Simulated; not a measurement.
# Be2Cu2, PBE: a self-consistent calculation at fixed positions

Program: an electronic-structure code (development build), plane waves with its own PAW datasets. The cell is disordered. It was generated, and needn't be a real material.

## Input

Lengths are in Å, energies in eV and positions fractional. Keys for the starting density, mixing and convergence are left out.

```yaml
crystal:
  lattice:
    - [3.751303, -1.77789, 0.634559]
    - [0.206331, 3.093122, -0.000572]
    - [-0.350893, -0.0229, 3.290609]
  atoms:
    - { symbol: Be, position: [0.637109, 0.695608, 0.026205] }
    - { symbol: Be, position: [0.07574, 0.930592, 0.504628] }
    - { symbol: Cu, position: [0.652112, 0.175064, 0.526045] }
    - { symbol: Cu, position: [0.086544, 0.483426, 0.997901] }
kpoints:
  mp_grid: { grid: [5, 6, 5], shift: [0.0, 0.0, 0.0] }
magnetization:
  spin_polarized: false
scf:
  occupations: { method: fermi_dirac }
  lower_state_search: "off"
hamiltonian:
  pseudopotentials: { kind: paw }
  xc: pbe
basis:
  ecutwfc: 420
```

## Result

- Free energy: -13434.8214 eV per cell, -3358.7053 eV per atom (its zero depends on the PAW datasets)
- Energy extrapolated to zero smearing: -13434.8060 eV per cell
- Valence electrons: 42
- k-points at the start of the run: 76
- Spin: not polarised

Electrons near each atom are the smooth valence density's integral over a sphere (radii in Å: Be 1.31, Cu 1.40). The spheres may overlap, only waves up to 11 Å⁻¹ are summed, and the values aren't ionic charges.

| Atom | Electrons |
|---|---|
| Be 1 | 2.30 |
| Be 2 | 2.33 |
| Cu 3 | 19.03 |
| Cu 4 | 19.03 |

Long-wave Fourier components of the smooth valence density, as the integral over the cell of the density times exp(-iG·r), in electrons:

| h k l | d, Å | Re | Im |
|---|---|---|---|
| 1 0 0 | 3.907 | 4.75 | 5.14 |
| 0 0 1 | 3.304 | 0.19 | 2.58 |
| 0 1 0 | 2.889 | -7.41 | -13.4 |
| 1 -1 0 | 2.874 | -24.7 | 6.33 |
| 1 0 1 | 2.597 | 17.0 | -18.5 |
| 1 0 -1 | 2.454 | 19.8 | -15.9 |
| 1 -1 1 | 2.206 | 2.40 | 7.07 |
| 0 1 1 | 2.183 | -15.8 | 10.2 |
| 0 1 -1 | 2.166 | -19.2 | 8.62 |
| 1 -1 -1 | 2.132 | 1.95 | 10.9 |
| 1 1 0 | 2.001 | -4.94 | 14.8 |
| 2 -1 0 | 1.987 | 3.54 | 2.26 |
| 2 0 0 | 1.953 | 1.45 | -20.2 |
| 2 -1 1 | 1.744 | -9.41 | 17.5 |

This state isn't known to be the ground state.
